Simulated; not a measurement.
# Cl6B2, PBE: a self-consistent calculation at fixed positions

Program: an electronic-structure code (development build), plane waves with its own PAW datasets. The cell matches entry 1511048 of the Crystallography Open Database, at 0.986 times its volume per atom.

## Input

Lengths are in Å, energies in eV and positions fractional. Keys for the starting density, mixing and convergence are left out.

```yaml
crystal:
  lattice:
    - [3.02542, 5.240176, 0.0]
    - [-3.02542, 5.240176, 0.0]
    - [0.0, 0.0, 6.518585]
  atoms:
    - { symbol: Cl, position: [0.0455, 0.3308, 0.25] }
    - { symbol: Cl, position: [0.6692, 0.3763, 0.75] }
    - { symbol: Cl, position: [0.6237, 0.0455, 0.25] }
    - { symbol: Cl, position: [0.9545, 0.6692, 0.75] }
    - { symbol: Cl, position: [0.3308, 0.6237, 0.25] }
    - { symbol: Cl, position: [0.3763, 0.9545, 0.75] }
    - { symbol: B, position: [0.3333, 0.3334, 0.25] }
    - { symbol: B, position: [0.6666, 0.6667, 0.75] }
kpoints:
  mp_grid: { grid: [4, 4, 3], shift: [0.0, 0.0, 0.5] }
magnetization:
  spin_polarized: false
scf:
  occupations: { method: gaussian, width: 0.0609 }
  lower_state_search: "off"
hamiltonian:
  pseudopotentials: { kind: paw }
  xc: pbe
basis:
  ecutwfc: 420
```

## Result

- Free energy: -6796.3667 eV per cell, -849.5458 eV per atom (its zero depends on the PAW datasets)
- Energy extrapolated to zero smearing: -6796.3667 eV per cell
- Valence electrons: 48
- k-points at the start of the run: 20
- Spin: not polarised

Electrons near each atom are the smooth valence density's integral over a sphere (radii in Å: Cl 1.28, B 1.15). The spheres may overlap, only waves up to 11 Å⁻¹ are summed, and the values aren't ionic charges.

| Atom | Electrons |
|---|---|
| Cl 1 | 6.34 |
| Cl 2 | 6.34 |
| Cl 3 | 6.34 |
| Cl 4 | 6.34 |
| Cl 5 | 6.34 |
| Cl 6 | 6.34 |
| B 7 | 3.48 |
| B 8 | 3.48 |

Long-wave Fourier components of the smooth valence density, as its integral over the cell times exp(-iG·r), in electrons:

| h k l | d, Å | Re | Im |
|---|---|---|---|
| 0 1 0 | 5.240 | -4.78 | 0.00 |
| 1 0 0 | 5.240 | -4.78 | 0.00 |
| 1 1 0 | 5.240 | -4.78 | 0.00 |
| 0 1 1 | 4.084 | -7.47 | 0.00 |
| 0 1 -1 | 4.084 | 7.47 | 0.00 |
| 1 0 1 | 4.084 | -7.47 | 0.00 |
| 1 0 -1 | 4.084 | 7.47 | 0.00 |
| 1 1 1 | 4.084 | 7.47 | 0.00 |
| 1 1 -1 | 4.084 | -7.47 | 0.00 |
| 0 0 2 | 3.259 | -26.0 | 0.00 |
| 1 -1 0 | 3.025 | -7.22 | 0.00 |
| 1 2 0 | 3.025 | -7.22 | 0.00 |
| 2 1 0 | 3.025 | -7.22 | 0.00 |
| 0 1 2 | 2.768 | 2.67 | 0.00 |

This state isn't known to be the ground state.
